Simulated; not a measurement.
# Sr4Pd4In2, PBEsol: a self-consistent calculation at fixed positions

Program: an electronic-structure code (development build), plane waves with its own PAW datasets. The cell is strained, with displaced atoms. It was generated, and needn't be a real material.

## Input

Lengths are in Å, energies in eV and positions fractional. Keys for the starting density, mixing and convergence are left out.

```yaml
crystal:
  lattice:
    - [0.004521, 5.948472, 0.001042]
    - [5.194839, -2.970308, 0.014254]
    - [1.924237, 7.9e-05, -8.041781]
  atoms:
    - { symbol: Sr, position: [0.497683, 0.7009, 0.635091] }
    - { symbol: Sr, position: [0.804538, 0.317717, 0.855785] }
    - { symbol: Sr, position: [0.46514, 0.256111, 0.357945] }
    - { symbol: Sr, position: [0.197938, 0.690451, 0.175031] }
    - { symbol: Pd, position: [0.251814, 0.24306, 0.010818] }
    - { symbol: Pd, position: [0.022689, 0.753382, 0.484766] }
    - { symbol: Pd, position: [0.717563, 0.71613, 0.986939] }
    - { symbol: Pd, position: [0.950421, 0.278499, 0.486074] }
    - { symbol: In, position: [0.110104, 0.957268, 0.770708] }
    - { symbol: In, position: [0.867514, 0.019727, 0.248513] }
kpoints:
  mp_grid: { grid: [4, 4, 3], shift: [0.5, 0.0, 0.0] }
magnetization:
  spin_polarized: false
scf:
  occupations: { method: cold, width: 0.2363 }
  lower_state_search: "off"
hamiltonian:
  pseudopotentials: { kind: paw }
  xc: pbesol
basis:
  ecutwfc: 420
```

## Result

- Free energy: -52651.9187 eV per cell, -5265.1919 eV per atom (its zero depends on the PAW datasets)
- Energy extrapolated to zero smearing: -52651.9249 eV per cell
- Valence electrons: 138
- k-points at the start of the run: 24
- Spin: not polarised

Electrons near each atom are the smooth valence density's integral over a sphere (radii in Å: Sr 1.40, Pd 1.40, In 1.40). The spheres may overlap, only waves up to 11 Å⁻¹ are summed, and the values aren't ionic charges.

| Atom | Electrons |
|---|---|
| Sr 1 | 8.06 |
| Sr 2 | 8.07 |
| Sr 3 | 8.12 |
| Sr 4 | 8.11 |
| Pd 5 | 17.30 |
| Pd 6 | 17.35 |
| Pd 7 | 17.29 |
| Pd 8 | 17.31 |
| In 9 | 11.60 |
| In 10 | 11.65 |

Long-wave Fourier components of the smooth valence density, as its integral over the cell times exp(-iG·r), in electrons:

| h k l | d, Å | Re | Im |
|---|---|---|---|
| 0 0 1 | 8.047 | -0.18 | -4.13 |
| 1 0 0 | 5.131 | 32.4 | 1.56 |
| 1 -1 0 | 5.124 | 23.3 | -3.07 |
| 0 1 0 | 5.058 | 7.45 | 1.20 |
| 0 1 1 | 4.809 | -5.91 | -3.08 |
| 1 0 1 | 4.574 | -19.9 | -3.56 |
| 1 -1 -1 | 4.571 | 22.8 | -2.46 |
| 1 0 -1 | 4.115 | -19.5 | 0.51 |
| 1 -1 1 | 4.110 | 35.3 | 1.04 |
| 0 0 2 | 4.024 | 29.7 | 8.71 |
| 0 1 -1 | 3.897 | 5.05 | 0.55 |
| 0 1 2 | 3.575 | -3.88 | -0.68 |
| 1 0 2 | 3.362 | -0.33 | 8.87 |
| 1 -1 -2 | 3.361 | -0.69 | -1.09 |

This state isn't known to be the ground state.
